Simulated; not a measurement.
# BaCe2CoO5, PBEsol: a self-consistent calculation at fixed positions

Program: an electronic-structure code (development build), plane waves with its own PAW datasets. The cell is a known structure type with other elements put in, at an estimated volume. It was generated, and needn't be a real material.

## Input

Lengths are in Å, energies in eV and positions fractional. Keys for the starting density, mixing and convergence are left out.

```yaml
crystal:
  lattice:
    - [0.0, 5.83246, 0.0]
    - [3.777318, 0.0, 0.0]
    - [1.888659, 2.91623, -5.791217]
  atoms:
    - { symbol: Ba, position: [0.0, 0.0, 0.0] }
    - { symbol: Ce, position: [0.7036, 0.2036, 0.5928] }
    - { symbol: Ce, position: [0.2964, 0.7964, 0.4072] }
    - { symbol: Co, position: [0.5, 0.5, 0.0] }
    - { symbol: O, position: [0.5, 0.0, 0.0] }
    - { symbol: O, position: [0.109, 0.351, 0.298] }
    - { symbol: O, position: [0.593, 0.351, 0.298] }
    - { symbol: O, position: [0.891, 0.649, 0.702] }
    - { symbol: O, position: [0.407, 0.649, 0.702] }
kpoints:
  mp_grid: { grid: [4, 5, 3], shift: [0.5, 0.5, 0.0] }
magnetization:
  spin_polarized: false
scf:
  occupations: { method: gaussian, width: 0.0488 }
  lower_state_search: "off"
hamiltonian:
  pseudopotentials: { kind: paw }
  xc: pbesol
basis:
  ecutwfc: 420
```

## Result

- Free energy: -26740.0727 eV per cell, -2971.1192 eV per atom (its zero depends on the PAW datasets)
- Energy extrapolated to zero smearing: -26740.0574 eV per cell
- Valence electrons: 81
- k-points at the start of the run: 30
- Spin: not polarised

Electrons near each atom are the smooth valence density's integral over a sphere (radii in Å: Ba 1.40, Ce 1.40, Co 1.39, O 0.95). The spheres may overlap, only waves up to 11 Å⁻¹ are summed, and the values aren't ionic charges.

| Atom | Electrons |
|---|---|
| Ba 1 | 7.36 |
| Ce 2 | 9.54 |
| Ce 3 | 9.54 |
| Co 4 | 17.11 |
| O 5 | 5.75 |
| O 6 | 5.64 |
| O 7 | 5.64 |
| O 8 | 5.64 |
| O 9 | 5.64 |

Long-wave Fourier components of the smooth valence density, as its integral over the cell times exp(-iG·r), in electrons:

| h k l | d, Å | Re | Im |
|---|---|---|---|
| 0 0 1 | 5.791 | 6.59 | 0.00 |
| 1 0 0 | 5.209 | -19.5 | 0.00 |
| 1 0 1 | 5.209 | -19.5 | 0.00 |
| 0 1 0 | 3.591 | -12.5 | 0.00 |
| 0 1 1 | 3.591 | -12.5 | 0.00 |
| 1 0 2 | 3.219 | -4.99 | 0.00 |
| 1 0 -1 | 3.219 | -4.99 | 0.00 |
| 1 1 1 | 3.171 | 2.81 | 0.00 |
| 1 -1 0 | 3.171 | 2.81 | 0.00 |
| 2 0 1 | 2.916 | 11.2 | 0.00 |
| 0 0 2 | 2.896 | 8.92 | 0.00 |
| 1 1 0 | 2.781 | 17.3 | 0.00 |
| 1 1 2 | 2.781 | 17.3 | 0.00 |
| 1 -1 1 | 2.781 | 17.3 | 0.00 |

This state isn't known to be the ground state.
